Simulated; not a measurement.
# Sb2Sr2Ti2O, PBEsol with spin-orbit coupling: a self-consistent calculation at fixed positions

Program: an electronic-structure code (development build), plane waves with its own PAW datasets. The cell is a known structure type with other elements put in, at an estimated volume. It was generated, and needn't be a real material.

## Input

Lengths are in Å, energies in eV and positions fractional. Keys for the starting density, mixing and convergence are left out.

```yaml
crystal:
  lattice:
    - [0.0, 4.306952, 0.0]
    - [4.306952, 0.0, 0.0]
    - [2.153476, 2.153476, -8.586692]
  atoms:
    - { symbol: Sb, position: [0.12149, 0.12149, 0.75702] }
    - { symbol: Sb, position: [0.87851, 0.87851, 0.24298] }
    - { symbol: Sr, position: [0.3188, 0.3188, 0.3624] }
    - { symbol: Sr, position: [0.6812, 0.6812, 0.6376] }
    - { symbol: Ti, position: [0.5, 0.0, 0.0], spin: 1, spin_axis: [0.23637, 0.23637, -0.94248] }
    - { symbol: Ti, position: [0.0, 0.5, 0.0], spin: 1, spin_axis: [0.23637, 0.23637, -0.94248] }
    - { symbol: O, position: [0.5, 0.5, 0.0] }
kpoints:
  mp_grid: { grid: [4, 4, 2], shift: [0.5, 0.5, 0.5] }
magnetization:
  noncollinear: true
  spin_orbit: true
scf:
  occupations: { method: fermi_dirac }
hamiltonian:
  pseudopotentials: { kind: paw_fr }
  xc: pbesol
basis:
  ecutwfc: 420
```

## Result

- Free energy: -25321.7093 eV per cell, -3617.3870 eV per atom (its zero depends on the PAW datasets)
- Energy extrapolated to zero smearing: -25321.5966 eV per cell
- Valence electrons: 80
- k-points at the start of the run: 10
- Spin: spinor wavefunctions
- Total spin moment of the cell: about (0.1, 0.1, -0.8) μB

Electrons near each atom are the smooth valence density's integral over a sphere (radii in Å: Sb 1.40, Sr 1.40, Ti 1.40, O 0.95). The spheres may overlap, only waves up to 11 Å⁻¹ are summed, and the values aren't ionic charges. The spin moments are the program's own, under a smooth weight round each atom that overlaps its neighbours', so an atom can show some of a neighbour's spin and they needn't add up to the total.

| Atom | Electrons | Spin moment (x, y, z), μB |
|---|---|---|
| Sb 1 | 13.30 | 0.00, 0.00, 0.00 |
| Sb 2 | 13.30 | 0.00, 0.00, 0.00 |
| Sr 3 | 8.12 | 0.01, 0.01, -0.04 |
| Sr 4 | 8.12 | 0.01, 0.01, -0.04 |
| Ti 5 | 10.85 | 0.03, 0.03, -0.15 |
| Ti 6 | 10.85 | 0.03, 0.03, -0.15 |
| O 7 | 5.62 | 0.00, 0.00, -0.02 |

Long-wave Fourier components of the smooth valence density, as its integral over the cell times exp(-iG·r), in electrons:

| h k l | d, Å | Re | Im |
|---|---|---|---|
| 0 0 1 | 8.587 | 17.8 | 0.00 |
| 0 0 2 | 4.293 | -1.35 | 0.00 |
| 0 1 0 | 4.178 | 5.77 | 0.00 |
| 0 1 1 | 4.178 | 5.77 | 0.00 |
| 1 0 0 | 4.178 | 5.77 | 0.00 |
| 1 0 1 | 4.178 | 5.77 | 0.00 |
| 0 1 2 | 3.442 | -7.48 | 0.00 |
| 0 1 -1 | 3.442 | -7.48 | 0.00 |
| 1 0 2 | 3.442 | -7.48 | 0.00 |
| 1 0 -1 | 3.442 | -7.48 | 0.00 |
| 1 1 1 | 3.046 | 17.2 | 0.00 |
| 1 -1 0 | 3.046 | 17.2 | 0.00 |
| 1 1 0 | 2.870 | -14.6 | 0.00 |
| 1 1 2 | 2.870 | -14.7 | 0.00 |

This state isn't known to be the ground state.
